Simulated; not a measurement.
# TbSb, a composed functional: a self-consistent calculation at fixed positions

Program: an electronic-structure code (development build), plane waves with its own PAW datasets. The cell matches entry 1537716 of the Crystallography Open Database, at 1.021 times its volume per atom.

## Input

Lengths are in Å, energies in eV and positions fractional. Keys for the starting density, mixing and convergence are left out.

```yaml
crystal:
  lattice:
    - [0.0, 3.10607498, 3.10607498]
    - [3.10607498, 0.0, 3.10607498]
    - [3.10607498, 3.10607498, 0.0]
  atoms:
    - { symbol: Tb, position: [0.5, 0.5, 0.5], spin: 6.0 }
    - { symbol: Sb, position: [0.0, 0.0, 0.0] }
kpoints:
  mp_grid: { grid: [5, 5, 5], shift: [0, 0, 0] }
magnetization:
  spin_polarized: true
scf:
  occupations: { method: gaussian, width: 0.1418 }
hamiltonian:
  pseudopotentials: { kind: paw }
  xc:
    exchange: hjs_pbesol
    correlation: pbesol
    exx: { coeff: 0.177, omega: 0.164 }
basis:
  ecutwfc: 420
```

## Result

- Free energy: -16286.4272 eV per cell, -8143.2136 eV per atom (its zero depends on the PAW datasets)
- Energy extrapolated to zero smearing: -16286.4269 eV per cell
- Valence electrons: 34
- k-points at the start of the run: 10
- Spin: collinear
- Total spin moment of the cell: about 6.0 μB

Electrons near each atom are the smooth valence density's integral over a sphere (radii in Å: Tb 1.40, Sb 1.40). The spheres may overlap, only waves up to 11 Å⁻¹ are summed, and the values aren't ionic charges. The spin moments are the program's own, from other spheres that don't overlap.

| Atom | Electrons | Spin moment, μB |
|---|---|---|
| Tb 1 | 16.62 | 6.04 |
| Sb 2 | 13.33 | -0.06 |

Long-wave Fourier components of the smooth valence density, as its integral over the cell times exp(-iG·r), in electrons:

| h k l | d, Å | Re | Im |
|---|---|---|---|
| 0 1 0 | 3.587 | -2.68 | 0.00 |
| 1 0 0 | 3.587 | -2.68 | 0.00 |
| 0 0 1 | 3.587 | -2.68 | 0.00 |
| 1 1 1 | 3.587 | -2.68 | 0.00 |
| 0 1 1 | 3.106 | 20.9 | 0.00 |
| 1 0 1 | 3.106 | 20.9 | 0.00 |
| 1 1 0 | 3.106 | 20.9 | 0.00 |
| 1 -1 0 | 2.196 | 15.0 | 0.00 |
| 0 1 -1 | 2.196 | 15.0 | 0.00 |
| 1 0 -1 | 2.196 | 15.0 | 0.00 |
| 1 2 1 | 2.196 | 15.0 | 0.00 |
| 2 1 1 | 2.196 | 15.0 | 0.00 |
| 1 1 2 | 2.196 | 15.0 | 0.00 |
| 1 -1 1 | 1.873 | -1.64 | 0.00 |

This state isn't known to be the ground state. An open f shell has many self-consistent states, and a run often ends in a higher one.
